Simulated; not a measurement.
# Pr2Re2SiC, r2SCAN: a self-consistent calculation at fixed positions

Program: an electronic-structure code (development build), plane waves with its own PAW datasets. The cell is a known structure type with other elements put in, then strained and with its atoms displaced. It was generated, and needn't be a real material.

## Input

Lengths are in Å, energies in eV and positions fractional. Keys for the starting density, mixing and convergence are left out.

```yaml
crystal:
  lattice:
    - [-1.98371, 3.012362, 4.490613]
    - [4.007064, 0.033433, -0.005058]
    - [2.034713, 3.162024, -4.569568]
  atoms:
    - { symbol: Pr, position: [0.2915, 0.781502, 0.687875], spin: 2.0 }
    - { symbol: Pr, position: [0.664991, 0.16954, 0.292618], spin: 2.0 }
    - { symbol: Re, position: [0.826493, 0.514585, 0.786547], spin: 2.0 }
    - { symbol: Re, position: [0.205506, 0.490496, 0.207475], spin: 2.0 }
    - { symbol: Si, position: [0.972509, 0.006163, 0.963149] }
    - { symbol: C, position: [0.47885, 0.529762, 0.514593] }
kpoints:
  mp_grid: { grid: [4, 5, 4], shift: [0.0, 0.0, 0.5] }
magnetization:
  spin_polarized: true
scf:
  occupations: { method: fermi_dirac, width: 0.1075 }
hamiltonian:
  pseudopotentials: { kind: paw }
  xc: r2scan
basis:
  ecutwfc: 500
```

## Result

- Free energy: -36549.5402 eV per cell, -6091.5900 eV per atom (its zero depends on the PAW datasets)
- Energy extrapolated to zero smearing: -36549.4292 eV per cell
- Valence electrons: 64
- k-points at the start of the run: 40
- Spin: collinear
- Total spin moment of the cell: about 4.5 μB

Electrons near each atom are the smooth valence density's integral over a sphere (radii in Å: Pr 1.40, Re 1.40, Si 1.40, C 1.06). The spheres may overlap, only waves up to 11 Å⁻¹ are summed, and the values aren't ionic charges. The spin moments are the program's own, from other spheres that don't overlap.

| Atom | Electrons | Spin moment, μB |
|---|---|---|
| Pr 1 | 10.60 | 1.90 |
| Pr 2 | 10.51 | 2.03 |
| Re 3 | 14.47 | -0.02 |
| Re 4 | 14.33 | -0.01 |
| Si 5 | 4.20 | 0.00 |
| C 6 | 4.28 | -0.01 |

Long-wave Fourier components of the smooth valence density, as its integral over the cell times exp(-iG·r), in electrons:

| h k l | d, Å | Re | Im |
|---|---|---|---|
| 0 0 1 | 5.162 | -0.94 | 0.69 |
| 1 0 0 | 5.040 | 1.00 | -1.88 |
| 1 0 -1 | 4.526 | 15.1 | -3.13 |
| 1 -1 -1 | 3.667 | -15.5 | 0.47 |
| 0 1 0 | 3.661 | -16.1 | 1.61 |
| 0 1 1 | 3.386 | -14.9 | -3.34 |
| 1 -1 0 | 3.336 | -14.6 | 1.90 |
| 1 0 1 | 3.086 | 1.15 | 4.15 |
| 1 0 -2 | 2.739 | 9.04 | -1.10 |
| 1 -1 -2 | 2.732 | 7.25 | 0.23 |
| 0 1 -1 | 2.701 | 7.74 | 0.33 |
| 1 1 0 | 2.691 | 3.24 | 2.70 |
| 2 0 -1 | 2.684 | 14.0 | -0.40 |
| 2 -1 -1 | 2.670 | 3.30 | 2.85 |

This state isn't known to be the ground state. An open f shell has many self-consistent states, and a run often ends in a higher one.
